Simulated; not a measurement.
# SiCs2F6, PBE: a self-consistent calculation at fixed positions

Program: an electronic-structure code (development build), plane waves with its own PAW datasets. The cell is strained, with displaced atoms. It was generated, and needn't be a real material.

## Input

Lengths are in Å, energies in eV and positions fractional. Keys for the starting density, mixing and convergence are left out.

```yaml
crystal:
  lattice:
    - [-0.036288, 4.503098, 4.417827]
    - [4.381634, 0.008709, 4.372831]
    - [4.352244, 4.428711, 0.038099]
  atoms:
    - { symbol: Si, position: [0.999588, 0.991639, 0.006129] }
    - { symbol: Cs, position: [0.251616, 0.254606, 0.255298] }
    - { symbol: Cs, position: [0.75297, 0.749513, 0.752845] }
    - { symbol: F, position: [0.785867, 0.216441, 0.208253] }
    - { symbol: F, position: [0.208789, 0.787051, 0.209828] }
    - { symbol: F, position: [0.215949, 0.788408, 0.785886] }
    - { symbol: F, position: [0.789767, 0.20901, 0.784247] }
    - { symbol: F, position: [0.210511, 0.211328, 0.788605] }
    - { symbol: F, position: [0.781077, 0.797379, 0.210697] }
kpoints:
  mp_grid: { grid: [4, 4, 4], shift: [0.0, 0.0, 0.0] }
magnetization:
  spin_polarized: false
scf:
  occupations: { method: methfessel_paxton, width: 0.2745 }
  lower_state_search: "off"
hamiltonian:
  pseudopotentials: { kind: paw }
  xc: pbe
basis:
  ecutwfc: 420
```

## Result

- Free energy: -16837.8759 eV per cell, -1870.8751 eV per atom (its zero depends on the PAW datasets)
- Energy extrapolated to zero smearing: -16837.8759 eV per cell
- Valence electrons: 64
- k-points at the start of the run: 36
- Spin: not polarised

Electrons near each atom are the smooth valence density's integral over a sphere (radii in Å: Si 1.40, Cs 1.40, F 0.96). The spheres may overlap, only waves up to 11 Å⁻¹ are summed, and the values aren't ionic charges.

| Atom | Electrons |
|---|---|
| Si 1 | 4.77 |
| Cs 2 | 6.70 |
| Cs 3 | 6.70 |
| F 4 | 6.70 |
| F 5 | 6.71 |
| F 6 | 6.70 |
| F 7 | 6.69 |
| F 8 | 6.69 |
| F 9 | 6.71 |

Long-wave Fourier components of the smooth valence density, as its integral over the cell times exp(-iG·r), in electrons:

| h k l | d, Å | Re | Im |
|---|---|---|---|
| 1 0 0 | 5.148 | 11.2 | 0.09 |
| 1 1 1 | 5.093 | 11.9 | 0.13 |
| 0 1 0 | 5.079 | 11.5 | -0.05 |
| 0 0 1 | 5.035 | 11.3 | 0.09 |
| 1 0 1 | 4.461 | 5.45 | 0.62 |
| 0 1 1 | 4.385 | 5.41 | 0.46 |
| 1 1 0 | 4.376 | 5.57 | 0.34 |
| 2 1 1 | 3.153 | -1.15 | -1.19 |
| 1 -1 0 | 3.150 | -1.30 | 0.53 |
| 1 1 2 | 3.104 | -1.29 | -1.18 |
| 1 0 -1 | 3.099 | -1.50 | -0.05 |
| 1 2 1 | 3.095 | -1.20 | 0.60 |
| 0 1 -1 | 3.095 | -1.19 | 0.13 |
| 2 0 1 | 2.706 | -2.42 | -0.09 |

This state isn't known to be the ground state.
